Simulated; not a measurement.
# SnTl2As2S5, r2SCAN: a self-consistent calculation at fixed positions

Program: an electronic-structure code (development build), plane waves with its own PAW datasets. The cell is a crystal's, with a point defect. It was generated, and needn't be a real material.

## Input

Lengths are in Å, energies in eV and positions fractional. Keys for the starting density, mixing and convergence are left out.

```yaml
crystal:
  lattice:
    - [6.946313, -0.037721, -0.027304]
    - [-3.505824, 6.059429, -0.017789]
    - [-0.029282, -0.038935, 7.329164]
  atoms:
    - { symbol: Sn, position: [0.995877, 0.985082, 0.006189] }
    - { symbol: Tl, position: [0.352888, 0.679135, 0.37316] }
    - { symbol: Tl, position: [0.647866, 0.276806, 0.61119] }
    - { symbol: As, position: [0.262632, 0.616074, 0.904873] }
    - { symbol: As, position: [0.67022, 0.359807, 0.060604] }
    - { symbol: S, position: [0.66111, 0.8717, 0.783058] }
    - { symbol: S, position: [0.204646, 0.82759, 0.758176] }
    - { symbol: S, position: [0.821346, 0.723634, 0.247335] }
    - { symbol: S, position: [0.381502, 0.153312, 0.258419] }
    - { symbol: S, position: [0.829252, 0.196489, 0.248069] }
kpoints:
  mp_grid: { grid: [3, 3, 3], shift: [0.0, 0.5, 0.0] }
magnetization:
  spin_polarized: false
scf:
  occupations: { method: fermi_dirac }
  lower_state_search: "off"
hamiltonian:
  pseudopotentials: { kind: paw }
  xc: r2scan
total_charge: 1
basis:
  ecutwfc: 500
```

## Result

- Free energy: -43219.2749 eV per cell, -4321.9275 eV per atom (its zero depends on the PAW datasets)
- Energy extrapolated to zero smearing: -43219.2067 eV per cell
- Valence electrons: 99
- k-points at the start of the run: 14
- Spin: not polarised

Electrons near each atom are the smooth valence density's integral over a sphere (radii in Å: Sn 1.40, Tl 1.40, As 1.40, S 1.32). The spheres may overlap, only waves up to 11 Å⁻¹ are summed, and the values aren't ionic charges.

| Atom | Electrons |
|---|---|
| Sn 1 | 12.04 |
| Tl 2 | 11.08 |
| Tl 3 | 11.11 |
| As 4 | 13.98 |
| As 5 | 13.78 |
| S 6 | 5.10 |
| S 7 | 5.38 |
| S 8 | 5.19 |
| S 9 | 5.14 |
| S 10 | 5.11 |

Long-wave Fourier components of the smooth valence density, as its integral over the cell times exp(-iG·r), in electrons:

| h k l | d, Å | Re | Im |
|---|---|---|---|
| 0 0 1 | 7.329 | 21.0 | -4.13 |
| 1 -1 0 | 6.050 | -14.4 | -3.48 |
| 0 1 0 | 6.040 | -3.67 | 2.97 |
| 1 0 0 | 5.993 | -8.91 | 3.74 |
| 0 1 -1 | 4.685 | 6.52 | 0.16 |
| 1 -1 -1 | 4.670 | 12.2 | 4.34 |
| 1 0 -1 | 4.667 | 7.06 | 0.55 |
| 1 -1 1 | 4.662 | 4.75 | -10.1 |
| 0 1 1 | 4.637 | -5.22 | 2.22 |
| 1 0 1 | 4.612 | 18.1 | 0.21 |
| 0 0 2 | 3.664 | 5.70 | 3.94 |
| 1 -2 0 | 3.500 | 41.8 | -6.84 |
| 2 -1 0 | 3.473 | 35.9 | 7.95 |
| 1 1 0 | 3.467 | 38.9 | 9.71 |

This state isn't known to be the ground state.
